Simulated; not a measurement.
# Rh2Mo6, r2SCAN: a self-consistent calculation at fixed positions

Program: an electronic-structure code (development build), plane waves with its own PAW datasets. The cell is a known structure type with other elements put in, then strained and with its atoms displaced. It was generated, and needn't be a real material.

## Input

Lengths are in Å, energies in eV and positions fractional. Keys for the starting density, mixing and convergence are left out.

```yaml
crystal:
  lattice:
    - [5.015009, 0.010171, -0.016374]
    - [0.010171, 5.059108, 0.012884]
    - [-0.016374, 0.012884, 5.097553]
  atoms:
    - { symbol: Rh, position: [0.013703, 0.983537, 0.062409] }
    - { symbol: Rh, position: [0.500079, 0.485274, 0.472796] }
    - { symbol: Mo, position: [0.278714, 0.02036, 0.517985] }
    - { symbol: Mo, position: [0.532264, 0.749953, 0.014082] }
    - { symbol: Mo, position: [0.784229, 0.971825, 0.488497] }
    - { symbol: Mo, position: [0.532407, 0.22545, 0.990216] }
    - { symbol: Mo, position: [0.013794, 0.509814, 0.769937] }
    - { symbol: Mo, position: [0.988245, 0.493629, 0.248635] }
kpoints:
  mp_grid: { grid: [4, 4, 4], shift: [0.0, 0.5, 0.0] }
magnetization:
  spin_polarized: false
scf:
  occupations: { method: fermi_dirac }
  lower_state_search: "off"
hamiltonian:
  pseudopotentials: { kind: paw }
  xc: r2scan
basis:
  ecutwfc: 500
```

## Result

- Free energy: -42634.9074 eV per cell, -5329.3634 eV per atom (its zero depends on the PAW datasets)
- Energy extrapolated to zero smearing: -42634.7566 eV per cell
- Valence electrons: 118
- k-points at the start of the run: 32
- Spin: not polarised

Electrons near each atom are the smooth valence density's integral over a sphere (radii in Å: Rh 1.40, Mo 1.40). The spheres may overlap, only waves up to 11 Å⁻¹ are summed, and the values aren't ionic charges.

| Atom | Electrons |
|---|---|
| Rh 1 | 16.57 |
| Rh 2 | 16.43 |
| Mo 3 | 12.72 |
| Mo 4 | 12.77 |
| Mo 5 | 12.81 |
| Mo 6 | 12.74 |
| Mo 7 | 12.64 |
| Mo 8 | 12.80 |

Long-wave Fourier components of the smooth valence density, as its integral over the cell times exp(-iG·r), in electrons:

| h k l | d, Å | Re | Im |
|---|---|---|---|
| 0 0 1 | 5.097 | 0.67 | -7.84 |
| 0 1 0 | 5.059 | 1.45 | 1.08 |
| 1 0 0 | 5.015 | 0.70 | 3.07 |
| 0 1 1 | 3.600 | 6.48 | -0.05 |
| 1 0 -1 | 3.587 | 3.68 | 5.34 |
| 0 1 -1 | 3.582 | 4.53 | 4.03 |
| 1 1 0 | 3.569 | 2.54 | 2.24 |
| 1 0 1 | 3.563 | 9.15 | -0.11 |
| 1 -1 0 | 3.554 | 7.60 | -3.79 |
| 1 -1 -1 | 2.927 | -6.52 | 6.23 |
| 1 1 -1 | 2.925 | 0.63 | 4.95 |
| 1 1 1 | 2.922 | -2.30 | -6.69 |
| 1 -1 1 | 2.904 | -4.34 | -6.17 |
| 0 0 2 | 2.549 | 27.6 | -2.78 |

This state isn't known to be the ground state.
